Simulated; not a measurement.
# O8As2Na4, r2SCAN: a self-consistent calculation at fixed positions

Program: an electronic-structure code (development build), plane waves with its own PAW datasets. The cell is a known structure type with other elements put in, then strained and with its atoms displaced. It was generated, and needn't be a real material.

## Input

Lengths are in Å, energies in eV and positions fractional. Keys for the starting density, mixing and convergence are left out.

```yaml
crystal:
  lattice:
    - [0.018013, 4.809721, 4.581017]
    - [4.655079, 0.046873, 4.552157]
    - [4.700507, 4.826289, 0.001445]
  atoms:
    - { symbol: O, position: [0.25346, 0.263787, 0.26879] }
    - { symbol: O, position: [0.307546, 0.698286, 0.77832] }
    - { symbol: O, position: [0.264204, 0.26142, 0.706147] }
    - { symbol: O, position: [0.69193, 0.307423, 0.724093] }
    - { symbol: O, position: [0.708793, 0.248179, 0.273881] }
    - { symbol: O, position: [0.704225, 0.720588, 0.76528] }
    - { symbol: O, position: [0.249678, 0.739665, 0.261473] }
    - { symbol: O, position: [0.750578, 0.726098, 0.246338] }
    - { symbol: As, position: [0.380181, 0.356759, 0.396144] }
    - { symbol: As, position: [0.62556, 0.613767, 0.62498] }
    - { symbol: Na, position: [0.022875, 0.020387, 0.983475] }
    - { symbol: Na, position: [0.531812, 0.974059, 0.979788] }
    - { symbol: Na, position: [0.991275, 0.003814, 0.533961] }
    - { symbol: Na, position: [0.035921, 0.466397, 0.033645] }
kpoints:
  mp_grid: { grid: [4, 4, 4], shift: [0.0, 0.0, 0.5] }
magnetization:
  spin_polarized: false
scf:
  occupations: { method: fermi_dirac }
  lower_state_search: "off"
hamiltonian:
  pseudopotentials: { kind: paw }
  xc: r2scan
basis:
  ecutwfc: 500
```

## Result

- Free energy: -20228.2973 eV per cell, -1444.8784 eV per atom (its zero depends on the PAW datasets)
- Energy extrapolated to zero smearing: -20228.0669 eV per cell
- Valence electrons: 114
- k-points at the start of the run: 32
- Spin: not polarised

Electrons near each atom are the smooth valence density's integral over a sphere (radii in Å: O 0.95, As 1.40, Na 1.40). The spheres may overlap, only waves up to 11 Å⁻¹ are summed, and the values aren't ionic charges.

| Atom | Electrons |
|---|---|
| O 1 | 5.55 |
| O 2 | 5.66 |
| O 3 | 5.75 |
| O 4 | 5.78 |
| O 5 | 5.62 |
| O 6 | 5.60 |
| O 7 | 5.45 |
| O 8 | 5.46 |
| As 9 | 15.24 |
| As 10 | 15.73 |
| Na 11 | 8.32 |
| Na 12 | 8.39 |
| Na 13 | 8.27 |
| Na 14 | 8.44 |

Long-wave Fourier components of the smooth valence density, as its integral over the cell times exp(-iG·r), in electrons:

| h k l | d, Å | Re | Im |
|---|---|---|---|
| 1 1 1 | 5.421 | 5.21 | 1.36 |
| 0 0 1 | 5.419 | -5.97 | 2.84 |
| 1 0 0 | 5.396 | -10.1 | -0.97 |
| 0 1 0 | 5.351 | -8.44 | -3.31 |
| 1 0 1 | 4.794 | 1.35 | -5.74 |
| 0 1 1 | 4.668 | 0.90 | 5.34 |
| 1 1 0 | 4.566 | 0.10 | -1.58 |
| 1 1 2 | 3.367 | -20.3 | 2.80 |
| 1 -1 0 | 3.322 | 23.7 | 2.50 |
| 2 1 1 | 3.317 | -21.5 | -1.16 |
| 0 1 -1 | 3.296 | 20.7 | 5.10 |
| 1 0 -1 | 3.274 | 20.9 | 3.94 |
| 1 2 1 | 3.254 | -20.8 | -6.89 |
| 2 1 2 | 2.885 | 32.9 | -1.04 |

This state isn't known to be the ground state.
